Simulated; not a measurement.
# Ti4F4NbH2, r2SCAN +U: a self-consistent calculation at fixed positions

Program: an electronic-structure code (development build), plane waves with its own PAW datasets. The cell is a stack of two films. It was generated, and needn't be a real material.

## Input

Lengths are in Å, energies in eV and positions fractional. Keys for the starting density, mixing and convergence are left out.

```yaml
crystal:
  lattice:
    - [3.256594, -0.004787, 0.01229]
    - [1.632442, -2.841502, 0.056703]
    - [0.051944, -0.246736, 13.653906]
  atoms:
    - { symbol: Ti, position: [0.773153, 0.97436, 0.143439] }
    - { symbol: Ti, position: [0.087205, 0.307467, 0.332731] }
    - { symbol: Ti, position: [0.440874, 0.623415, 0.521561] }
    - { symbol: Ti, position: [0.735012, 0.975287, 0.719308] }
    - { symbol: F, position: [0.087484, 0.319269, 0.048994] }
    - { symbol: F, position: [0.41068, 0.649663, 0.236422] }
    - { symbol: F, position: [0.757905, 0.993786, 0.432123] }
    - { symbol: F, position: [0.086829, 0.31872, 0.619148] }
    - { symbol: Nb, position: [0.810928, 0.458899, 0.875291] }
    - { symbol: H, position: [0.139075, 0.78275, 0.923052] }
    - { symbol: H, position: [0.475275, 0.134083, 0.821837] }
kpoints:
  mp_grid: { grid: [6, 6, 2], shift: [0.0, 0.5, 0.0] }
magnetization:
  spin_polarized: false
scf:
  occupations: { method: cold, width: 0.069 }
  lower_state_search: "off"
hamiltonian:
  pseudopotentials: { kind: paw }
  xc: r2scan
  hubbard:
    projectors: all-electron-ortho-atomic
    sites: [{ species: Nb, l: d, u_eff: 1.09 }]
basis:
  ecutwfc: 500
```

## Result

- Free energy: -17850.8463 eV per cell, -1622.8042 eV per atom (its zero depends on the PAW datasets)
- Energy extrapolated to zero smearing: -17850.8444 eV per cell
- Valence electrons: 91
- k-points at the start of the run: 36
- Spin: not polarised

Electrons near each atom are the smooth valence density's integral over a sphere (radii in Å: Ti 1.40, F 0.96, Nb 1.40, H 0.66). The spheres may overlap, only waves up to 11 Å⁻¹ are summed, and the values aren't ionic charges.

| Atom | Electrons |
|---|---|
| Ti 1 | 10.76 |
| Ti 2 | 10.79 |
| Ti 3 | 10.86 |
| Ti 4 | 11.10 |
| F 5 | 6.73 |
| F 6 | 6.79 |
| F 7 | 6.79 |
| F 8 | 6.77 |
| Nb 9 | 11.40 |
| H 10 | 0.73 |
| H 11 | 0.81 |

Eigenvalues of the Hubbard occupation matrices (for one spin):

- Nb 9 4d: 0.30 0.35 0.39 0.51 0.61

Long-wave Fourier components of the smooth valence density, as its integral over the cell times exp(-iG·r), in electrons:

| h k l | d, Å | Re | Im |
|---|---|---|---|
| 0 0 1 | 13.647 | -6.30 | -3.14 |
| 0 0 2 | 6.824 | -3.84 | -1.73 |
| 0 0 3 | 4.549 | -5.87 | -0.79 |
| 0 0 4 | 3.412 | -5.42 | -0.76 |
| 0 1 0 | 2.838 | -1.52 | -5.97 |
| 1 1 0 | 2.828 | -5.40 | -1.40 |
| 1 0 0 | 2.821 | 6.72 | 9.95 |
| 0 1 1 | 2.798 | 0.47 | -3.77 |
| 1 1 1 | 2.783 | -3.50 | -4.62 |
| 1 0 -1 | 2.769 | 13.9 | 5.39 |
| 0 1 -1 | 2.759 | -1.14 | -1.75 |
| 1 0 1 | 2.757 | -1.16 | 4.82 |
| 1 1 -1 | 2.756 | -4.94 | 1.54 |
| 0 0 5 | 2.729 | -10.5 | -0.59 |

This state isn't known to be the ground state.
